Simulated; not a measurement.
# Sn2O2Zn2, a composed functional: a self-consistent calculation at fixed positions

Program: an electronic-structure code (development build), plane waves with its own PAW datasets. The cell is a known structure type with other elements put in, then strained and with its atoms displaced. It was generated, and needn't be a real material.

## Input

Lengths are in Å, energies in eV and positions fractional. Keys for the starting density, mixing and convergence are left out.

```yaml
crystal:
  lattice:
    - [3.290435, 0.011215, -0.019293]
    - [0.011215, 3.331972, 0.040079]
    - [-0.039792, 0.082665, 7.026366]
  atoms:
    - { symbol: Sn, position: [0.017538, 0.519452, 0.14956] }
    - { symbol: Sn, position: [0.529116, 0.024423, 0.824935] }
    - { symbol: O, position: [0.039296, 0.996535, 0.982433] }
    - { symbol: O, position: [0.511117, 0.504817, 0.014726] }
    - { symbol: Zn, position: [0.977421, 0.493659, 0.63489] }
    - { symbol: Zn, position: [0.491076, 0.016754, 0.327485] }
kpoints:
  mp_grid: { grid: [3, 3, 2], shift: [0, 0, 0] }
magnetization:
  spin_polarized: false
scf:
  occupations: { method: fermi_dirac }
hamiltonian:
  pseudopotentials: { kind: paw }
  xc:
    exchange: pbe
    correlation: pbe
    exx: { coeff: 0.349, omega: 0.229 }
total_charge: 1
basis:
  ecutwfc: 420
```

## Result

The hybrid ran on the mesh above. Its free energy and density were then corrected to a 6×5×3 mesh, by adding the change that a PBE run showed between the two meshes.

- Free energy: -19840.1450 eV per cell, -3306.6908 eV per atom (its zero depends on the PAW datasets)
- Valence electrons: 63
- k-points at the start of the run: 10
- Spin: not polarised

Electrons near each atom are the smooth valence density's integral over a sphere (radii in Å: Sn 1.40, O 0.95, Zn 1.40). The spheres may overlap, only waves up to 11 Å⁻¹ are summed, and the values aren't ionic charges.

| Atom | Electrons |
|---|---|
| Sn 1 | 13.20 |
| Sn 2 | 12.76 |
| O 3 | 6.02 |
| O 4 | 6.03 |
| Zn 5 | 11.17 |
| Zn 6 | 11.20 |

Long-wave Fourier components of the smooth valence density, as its integral over the cell times exp(-iG·r), in electrons:

| h k l | d, Å | Re | Im |
|---|---|---|---|
| 0 0 1 | 7.024 | 11.7 | -0.34 |
| 0 0 2 | 3.512 | -5.16 | -2.70 |
| 0 1 0 | 3.331 | -0.09 | -1.33 |
| 1 0 0 | 3.290 | -0.10 | 0.56 |
| 0 1 1 | 3.038 | 1.93 | 1.83 |
| 1 0 -1 | 2.993 | 2.65 | -2.11 |
| 0 1 -1 | 2.982 | -0.86 | 0.03 |
| 1 0 1 | 2.966 | -3.78 | -0.27 |
| 0 1 2 | 2.446 | -3.17 | 27.8 |
| 1 0 -2 | 2.415 | 4.92 | 22.2 |
| 0 1 -2 | 2.389 | -6.91 | -25.2 |
| 1 0 2 | 2.387 | 4.84 | -24.1 |
| 1 1 0 | 2.349 | -19.3 | 1.44 |
| 0 0 3 | 2.341 | 8.26 | 2.05 |

This state isn't known to be the ground state.
